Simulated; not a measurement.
# ZnTe2N4H8, a composed functional: a self-consistent calculation at fixed positions

Program: an electronic-structure code (development build), plane waves with its own PAW datasets. The cell is a crystal's, with a point defect. It was generated, and needn't be a real material.

## Input

Lengths are in Å, energies in eV and positions fractional. Keys for the starting density, mixing and convergence are left out.

```yaml
crystal:
  lattice:
    - [4.172437, 0.014468, 0.00146]
    - [0.023663, 6.939763, 0.073411]
    - [-1.117538, 0.072812, 7.099364]
  atoms:
    - { symbol: Zn, position: [0.771551, 0.956249, 0.553479] }
    - { symbol: Te, position: [0.803503, 0.343433, 0.631916] }
    - { symbol: Te, position: [0.20052, 0.812939, 0.370294] }
    - { symbol: "N", position: [0.822159, 0.830092, 0.80793] }
    - { symbol: "N", position: [0.17363, 0.349326, 0.184313] }
    - { symbol: H, position: [0.829801, 0.679887, 0.801897] }
    - { symbol: H, position: [0.170574, 0.198631, 0.197186] }
    - { symbol: H, position: [0.050266, 0.857844, 0.88421] }
    - { symbol: H, position: [0.93994, 0.363098, 0.11746] }
    - { symbol: "N", position: [0.62214, 0.895292, 0.921464] }
    - { symbol: "N", position: [0.408409, 0.397902, 0.062742] }
    - { symbol: H, position: [0.606103, 0.017893, 0.916229] }
    - { symbol: H, position: [0.387365, 0.526766, 0.073762] }
    - { symbol: H, position: [0.727731, 0.875402, 0.061845] }
    - { symbol: H, position: [0.261772, 0.367287, 0.939318] }
kpoints:
  mp_grid: { grid: [5, 3, 3], shift: [0.0, 0.5, 0.0] }
magnetization:
  spin_polarized: false
scf:
  occupations: { method: fermi_dirac, width: 0.0109 }
  lower_state_search: "off"
hamiltonian:
  pseudopotentials: { kind: paw }
  xc: { exchange: r2scan, correlation: pbe }
total_charge: -1
basis:
  ecutwfc: 500
```

## Result

- Free energy: -18976.6484 eV per cell, -1265.1099 eV per atom (its zero depends on the PAW datasets)
- Energy extrapolated to zero smearing: -18976.6470 eV per cell
- Valence electrons: 73
- k-points at the start of the run: 23
- Spin: not polarised

Electrons near each atom are the smooth valence density's integral over a sphere (radii in Å: Zn 1.40, Te 1.40, N 1.02, H 0.66). The spheres may overlap, only waves up to 11 Å⁻¹ are summed, and the values aren't ionic charges.

| Atom | Electrons |
|---|---|
| Zn 1 | 11.39 |
| Te 2 | 14.06 |
| Te 3 | 14.20 |
| N 4 | 5.74 |
| N 5 | 5.50 |
| H 6 | 0.92 |
| H 7 | 0.94 |
| H 8 | 0.94 |
| H 9 | 0.98 |
| N 10 | 5.90 |
| N 11 | 5.64 |
| H 12 | 1.36 |
| H 13 | 1.23 |
| H 14 | 0.94 |
| H 15 | 0.98 |

Long-wave Fourier components of the smooth valence density, as its integral over the cell times exp(-iG·r), in electrons:

| h k l | d, Å | Re | Im |
|---|---|---|---|
| 0 0 1 | 7.098 | -13.2 | 4.16 |
| 0 1 0 | 6.938 | 7.49 | 4.50 |
| 0 1 1 | 5.016 | -3.41 | -1.61 |
| 0 1 -1 | 4.910 | -13.3 | -5.85 |
| 1 0 0 | 4.122 | 6.85 | 10.0 |
| 1 0 -1 | 3.832 | 17.8 | -8.76 |
| 1 1 0 | 3.559 | 6.07 | 8.03 |
| 0 0 2 | 3.549 | 5.72 | -5.26 |
| 1 -1 0 | 3.528 | -4.89 | 6.85 |
| 0 2 0 | 3.469 | -4.96 | 37.5 |
| 1 -1 -1 | 3.358 | 17.7 | 4.56 |
| 1 1 -1 | 3.352 | -15.2 | 7.82 |
| 1 0 1 | 3.346 | -35.4 | -7.44 |
| 0 1 2 | 3.188 | -17.5 | 13.4 |

This state isn't known to be the ground state.
